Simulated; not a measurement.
# LaAs, revPBE: a self-consistent calculation at fixed positions

Program: an electronic-structure code (development build), plane waves with its own PAW datasets. The cell is a known structure type with other elements put in, then strained and with its atoms displaced. It was generated, and needn't be a real material.

## Input

Lengths are in Å, energies in eV and positions fractional. Keys for the starting density, mixing and convergence are left out.

```yaml
crystal:
  lattice:
    - [0.113158, 2.990449, 3.170143]
    - [3.043638, 0.205961, 3.07734]
    - [3.053052, 2.90706, 0.196547]
  atoms:
    - { symbol: La, position: [0.027131, 0.965274, 0.038763] }
    - { symbol: As, position: [0.591116, 0.531383, 0.385267] }
kpoints:
  mp_grid: { grid: [5, 6, 5], shift: [0.0, 0.5, 0.5] }
magnetization:
  spin_polarized: false
scf:
  occupations: { method: fermi_dirac }
  lower_state_search: "off"
hamiltonian:
  pseudopotentials: { kind: paw }
  xc: revpbe
basis:
  ecutwfc: 420
```

## Result

- Free energy: -11119.3632 eV per cell, -5559.6816 eV per atom (its zero depends on the PAW datasets)
- Energy extrapolated to zero smearing: -11119.3630 eV per cell
- Valence electrons: 26
- k-points at the start of the run: 75
- Spin: not polarised

Electrons near each atom are the smooth valence density's integral over a sphere (radii in Å: La 1.40, As 1.40). The spheres may overlap, only waves up to 11 Å⁻¹ are summed, and the values aren't ionic charges.

| Atom | Electrons |
|---|---|
| La 1 | 8.39 |
| As 2 | 14.40 |

Long-wave Fourier components of the smooth valence density, as its integral over the cell times exp(-iG·r), in electrons:

| h k l | d, Å | Re | Im |
|---|---|---|---|
| 1 1 1 | 3.607 | -6.15 | -0.48 |
| 1 0 0 | 3.429 | -4.39 | 5.14 |
| 0 0 1 | 3.301 | -3.54 | -8.31 |
| 0 1 0 | 3.280 | -5.99 | 3.11 |
| 1 1 0 | 3.013 | 11.3 | -6.93 |
| 0 1 1 | 2.989 | 12.8 | 5.00 |
| 1 0 1 | 2.834 | 12.9 | 0.02 |
| 2 1 1 | 2.173 | 8.02 | -5.12 |
| 1 2 1 | 2.156 | 9.27 | -1.82 |
| 1 1 2 | 2.098 | 7.36 | 3.92 |
| 1 0 -1 | 2.089 | 3.71 | -7.03 |
| 1 -1 0 | 2.017 | 8.00 | -3.16 |
| 0 1 -1 | 1.971 | 5.44 | -4.96 |
| 2 2 1 | 1.882 | -3.36 | 4.66 |

This state isn't known to be the ground state.
